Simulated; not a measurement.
# Ca2Pd6O8, PBE: a self-consistent calculation at fixed positions

Program: an electronic-structure code (development build), plane waves with its own PAW datasets. The cell is a slab in vacuum. It was generated, and needn't be a real material.

## Input

Lengths are in Å, energies in eV and positions fractional. Keys for the starting density, mixing and convergence are left out.

```yaml
crystal:
  lattice:
    - [5.900628, 0.0, 0.0]
    - [0.046322, -5.946062, 0.0]
    - [0.0, 0.0, 16.810875]
  atoms:
    - { symbol: Ca, position: [0.959945, 0.996663, 0.238258] }
    - { symbol: Ca, position: [0.493675, 0.48433, 0.052688] }
    - { symbol: Pd, position: [0.967821, 0.278215, 0.042519] }
    - { symbol: Pd, position: [0.731458, 0.507953, 0.204533] }
    - { symbol: Pd, position: [0.030892, 0.756752, 0.052029] }
    - { symbol: Pd, position: [0.228427, 0.499173, 0.219413] }
    - { symbol: Pd, position: [0.487639, 0.022537, 0.124771] }
    - { symbol: Pd, position: [0.467351, 0.009881, 0.298243] }
    - { symbol: O, position: [0.227763, 0.270544, 0.314652] }
    - { symbol: O, position: [0.735716, 0.270592, 0.142302] }
    - { symbol: O, position: [0.74161, 0.744115, 0.31584] }
    - { symbol: O, position: [0.244888, 0.754627, 0.139012] }
    - { symbol: O, position: [0.710344, 0.756769, 0.132711] }
    - { symbol: O, position: [0.273813, 0.769126, 0.294906] }
    - { symbol: O, position: [0.251394, 0.210065, 0.123081] }
    - { symbol: O, position: [0.779484, 0.236974, 0.302559] }
kpoints:
  mp_grid: { grid: [3, 3, 1], shift: [0.0, 0.5, 0.0] }
magnetization:
  spin_polarized: false
scf:
  occupations: { method: fermi_dirac }
  lower_state_search: "off"
hamiltonian:
  pseudopotentials: { kind: paw }
  xc: pbe
basis:
  ecutwfc: 420
```

## Result

- Free energy: -49996.1233 eV per cell, -3124.7577 eV per atom (its zero depends on the PAW datasets)
- Energy extrapolated to zero smearing: -49995.8911 eV per cell
- Valence electrons: 176
- k-points at the start of the run: 5
- Spin: not polarised

Electrons near each atom are the smooth valence density's integral over a sphere (radii in Å: Ca 1.40, Pd 1.40, O 0.95). The spheres may overlap, only waves up to 11 Å⁻¹ are summed, and the values aren't ionic charges.

| Atom | Electrons |
|---|---|
| Ca 1 | 8.66 |
| Ca 2 | 8.47 |
| Pd 3 | 17.11 |
| Pd 4 | 17.81 |
| Pd 5 | 17.22 |
| Pd 6 | 17.23 |
| Pd 7 | 17.77 |
| Pd 8 | 17.33 |
| O 9 | 5.40 |
| O 10 | 5.75 |
| O 11 | 5.36 |
| O 12 | 5.62 |
| O 13 | 5.64 |
| O 14 | 5.57 |
| O 15 | 5.68 |
| O 16 | 5.44 |

Long-wave Fourier components of the smooth valence density, as its integral over the cell times exp(-iG·r), in electrons:

| h k l | d, Å | Re | Im |
|---|---|---|---|
| 0 0 1 | 16.811 | 66.6 | -127 |
| 0 0 2 | 8.405 | -37.5 | -56.2 |
| 0 1 0 | 5.946 | -1.06 | -2.71 |
| 1 0 0 | 5.900 | -0.75 | -2.62 |
| 0 1 1 | 5.606 | -9.61 | -2.89 |
| 0 1 -1 | 5.606 | -8.50 | -0.47 |
| 0 0 3 | 5.604 | 4.56 | -3.95 |
| 1 0 1 | 5.567 | 12.3 | 12.4 |
| 1 0 -1 | 5.567 | 16.7 | -11.0 |
| 0 1 2 | 4.854 | -0.69 | 8.58 |
| 0 1 -2 | 4.854 | -1.75 | -12.7 |
| 1 0 2 | 4.829 | 24.6 | -2.44 |
| 1 0 -2 | 4.829 | 20.5 | 5.13 |
| 1 1 0 | 4.205 | -11.5 | -3.64 |

This state isn't known to be the ground state.
